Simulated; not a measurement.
# Sb4Au2Nd2, PBE: a self-consistent calculation at fixed positions

Program: an electronic-structure code (development build), plane waves with its own PAW datasets. The cell is a known structure type with other elements put in, then strained and with its atoms displaced. It was generated, and needn't be a real material.

## Input

Lengths are in Å, energies in eV and positions fractional. Keys for the starting density, mixing and convergence are left out.

```yaml
crystal:
  lattice:
    - [4.457292, -0.008583, 0.030549]
    - [-0.008583, 4.396494, -0.051502]
    - [0.066762, -0.112554, 9.73077]
  atoms:
    - { symbol: Sb, position: [0.743344, 0.233706, 0.503762] }
    - { symbol: Sb, position: [0.226617, 0.768533, 0.500468] }
    - { symbol: Au, position: [0.742557, 0.233762, 0.993933] }
    - { symbol: Au, position: [0.250518, 0.780356, 0.999797] }
    - { symbol: Nd, position: [0.247251, 0.249103, 0.251939] }
    - { symbol: Nd, position: [0.74325, 0.770066, 0.747838] }
    - { symbol: Sb, position: [0.241969, 0.245336, 0.661606] }
    - { symbol: Sb, position: [0.76534, 0.747261, 0.338309] }
kpoints:
  mp_grid: { grid: [4, 4, 2], shift: [0.0, 0.5, 0.5] }
magnetization:
  spin_polarized: false
scf:
  occupations: { method: cold, width: 0.0216 }
  lower_state_search: "off"
hamiltonian:
  pseudopotentials: { kind: paw }
  xc: pbe
basis:
  ecutwfc: 420
```

## Result

- Free energy: -66892.1692 eV per cell, -8361.5212 eV per atom (its zero depends on the PAW datasets)
- Energy extrapolated to zero smearing: -66892.1692 eV per cell
- Valence electrons: 126
- k-points at the start of the run: 16
- Spin: not polarised

Electrons near each atom are the smooth valence density's integral over a sphere (radii in Å: Sb 1.40, Au 1.40, Nd 1.40). The spheres may overlap, only waves up to 11 Å⁻¹ are summed, and the values aren't ionic charges.

| Atom | Electrons |
|---|---|
| Sb 1 | 13.53 |
| Sb 2 | 13.55 |
| Au 3 | 17.70 |
| Au 4 | 17.70 |
| Nd 5 | 11.58 |
| Nd 6 | 11.60 |
| Sb 7 | 13.43 |
| Sb 8 | 13.41 |

Long-wave Fourier components of the smooth valence density, as its integral over the cell times exp(-iG·r), in electrons:

| h k l | d, Å | Re | Im |
|---|---|---|---|
| 0 0 1 | 9.728 | -7.17 | 1.09 |
| 0 0 2 | 4.864 | 24.4 | 0.57 |
| 1 0 0 | 4.457 | 1.91 | 0.07 |
| 0 1 0 | 4.396 | 8.28 | -0.27 |
| 1 0 1 | 4.073 | -2.75 | -1.12 |
| 0 1 -1 | 4.041 | 0.08 | -1.78 |
| 1 0 -1 | 4.031 | -2.71 | 0.87 |
| 0 1 1 | 3.971 | 3.44 | 1.42 |
| 1 0 2 | 3.309 | -17.1 | 0.41 |
| 0 1 -2 | 3.300 | 20.7 | 0.31 |
| 1 0 -2 | 3.264 | 16.7 | -0.33 |
| 0 0 3 | 3.243 | 25.7 | 2.26 |
| 0 1 2 | 3.224 | -11.0 | -0.47 |
| 1 -1 0 | 3.135 | -10.1 | -3.04 |

This state isn't known to be the ground state.
